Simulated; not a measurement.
# AuC2, a composed functional: a self-consistent calculation at fixed positions

Program: an electronic-structure code (development build), plane waves with its own PAW datasets. The cell is a known structure type with other elements put in, at an estimated volume. It was generated, and needn't be a real material.

## Input

Lengths are in Å, energies in eV and positions fractional. Keys for the starting density, mixing and convergence are left out.

```yaml
crystal:
  lattice:
    - [0.0, 2.629379, 2.629379]
    - [2.629379, 0.0, 2.629379]
    - [2.629379, 2.629379, 0.0]
  atoms:
    - { symbol: Au, position: [0.0, 0.0, 0.0] }
    - { symbol: C, position: [0.25, 0.25, 0.25] }
    - { symbol: C, position: [0.75, 0.75, 0.75] }
kpoints:
  mp_grid: { grid: [6, 6, 6], shift: [0.0, 0.0, 0.0] }
magnetization:
  spin_polarized: false
scf:
  occupations: { method: fermi_dirac, width: 0.0156 }
  lower_state_search: "off"
hamiltonian:
  pseudopotentials: { kind: paw }
  xc: { exchange: rpw86, correlation: pbe }
basis:
  ecutwfc: 420
```

## Result

- Free energy: -13729.7162 eV per cell, -4576.5721 eV per atom (its zero depends on the PAW datasets)
- Energy extrapolated to zero smearing: -13729.7153 eV per cell
- Valence electrons: 27
- k-points at the start of the run: 16
- Spin: not polarised

Electrons near each atom are the smooth valence density's integral over a sphere (radii in Å: Au 1.40, C 1.06). The spheres may overlap, only waves up to 11 Å⁻¹ are summed, and the values aren't ionic charges.

| Atom | Electrons |
|---|---|
| Au 1 | 18.08 |
| C 2 | 3.43 |
| C 3 | 3.43 |

Long-wave Fourier components of the smooth valence density, as its integral over the cell times exp(-iG·r), in electrons:

| h k l | d, Å | Re | Im |
|---|---|---|---|
| 0 1 0 | 3.036 | 11.7 | 0.00 |
| 1 0 0 | 3.036 | 11.7 | 0.00 |
| 1 1 1 | 3.036 | 11.7 | 0.00 |
| 0 0 1 | 3.036 | 11.7 | 0.00 |
| 0 1 1 | 2.629 | 6.35 | 0.00 |
| 1 0 1 | 2.629 | 6.35 | 0.00 |
| 1 1 0 | 2.629 | 6.35 | 0.00 |
| 1 -1 0 | 1.859 | 7.97 | 0.00 |
| 0 1 -1 | 1.859 | 7.97 | 0.00 |
| 1 0 -1 | 1.859 | 7.97 | 0.00 |
| 1 1 2 | 1.859 | 7.97 | 0.00 |
| 1 2 1 | 1.859 | 7.97 | 0.00 |
| 2 1 1 | 1.859 | 7.97 | 0.00 |
| 0 2 1 | 1.586 | 4.29 | 0.00 |

This state isn't known to be the ground state.
